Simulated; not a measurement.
# S2O8H4, a composed functional: a self-consistent calculation at fixed positions

Program: an electronic-structure code (development build), plane waves with its own PAW datasets. The cell is a known structure type with other elements put in, at an estimated volume, with no exact symmetry. It was generated, and needn't be a real material.

## Input

Lengths are in Å, energies in eV and positions fractional. Keys for the starting density, mixing and convergence are left out.

```yaml
crystal:
  lattice:
    - [0.02715315, 4.53603409, 0.01614522]
    - [3.95687471, -2.24436552, 0.04173781]
    - [-1.02256983, 2.23501205, -7.88701235]
  atoms:
    - { symbol: S, position: [0.115284, 0.757243, 0.738327] }
    - { symbol: S, position: [0.928955, 0.251518, 0.252722] }
    - { symbol: O, position: [0.741224, 0.474264, 0.824351] }
    - { symbol: O, position: [0.054107, 0.959439, 0.671379] }
    - { symbol: O, position: [0.260082, 0.507094, 0.185725] }
    - { symbol: O, position: [0.925502, 0.005491, 0.318234] }
    - { symbol: O, position: [0.29547, 0.907215, 0.882696] }
    - { symbol: O, position: [0.252579, 0.577741, 0.595499] }
    - { symbol: O, position: [0.727839, 0.100266, 0.116336] }
    - { symbol: O, position: [0.734487, 0.404287, 0.399062] }
    - { symbol: H, position: [0.482193, 0.129178, 0.864963] }
    - { symbol: H, position: [0.262694, 0.408159, 0.642009] }
    - { symbol: H, position: [0.530863, 0.900668, 0.136681] }
    - { symbol: H, position: [0.769345, 0.618938, 0.362356] }
kpoints:
  mp_grid: { grid: [5, 5, 3], shift: [0.0, 0.5, 0.0] }
magnetization:
  spin_polarized: false
scf:
  occupations: { method: fermi_dirac }
  lower_state_search: "off"
hamiltonian:
  pseudopotentials: { kind: paw }
  xc: { exchange: pbe, correlation: none }
basis:
  ecutwfc: 420
```

## Result

- Free energy: -6299.6918 eV per cell, -449.9780 eV per atom (its zero depends on the PAW datasets)
- Energy extrapolated to zero smearing: -6299.6918 eV per cell
- Valence electrons: 64
- k-points at the start of the run: 38
- Spin: not polarised

Electrons near each atom are the smooth valence density's integral over a sphere (radii in Å: S 1.32, O 0.95, H 0.66). The spheres may overlap, only waves up to 11 Å⁻¹ are summed, and the values aren't ionic charges.

| Atom | Electrons |
|---|---|
| S 1 | 10.48 |
| S 2 | 10.90 |
| O 3 | 5.75 |
| O 4 | 6.12 |
| O 5 | 5.97 |
| O 6 | 6.14 |
| O 7 | 6.15 |
| O 8 | 6.17 |
| O 9 | 6.20 |
| O 10 | 6.03 |
| H 11 | 1.07 |
| H 12 | 1.03 |
| H 13 | 1.16 |
| H 14 | 0.92 |

Long-wave Fourier components of the smooth valence density, as its integral over the cell times exp(-iG·r), in electrons:

| h k l | d, Å | Re | Im |
|---|---|---|---|
| 0 0 1 | 7.881 | -1.48 | -0.46 |
| 0 0 2 | 3.941 | -15.1 | -0.13 |
| 0 1 0 | 3.930 | -0.42 | -0.23 |
| 1 0 0 | 3.901 | 10.2 | 0.23 |
| 1 -1 1 | 3.854 | 12.2 | -1.20 |
| 1 0 1 | 3.761 | 4.46 | -0.07 |
| 1 -1 0 | 3.739 | -7.04 | 0.31 |
| 0 1 -1 | 3.736 | 17.5 | -0.86 |
| 0 1 1 | 3.333 | -5.83 | -0.84 |
| 1 0 -1 | 3.280 | -15.9 | 1.11 |
| 1 -1 2 | 3.239 | 14.4 | -1.33 |
| 1 0 2 | 3.045 | -19.1 | -1.34 |
| 1 -1 -1 | 3.043 | -21.4 | 1.60 |
| 0 1 -2 | 3.005 | -2.96 | 0.10 |

This state isn't known to be the ground state.
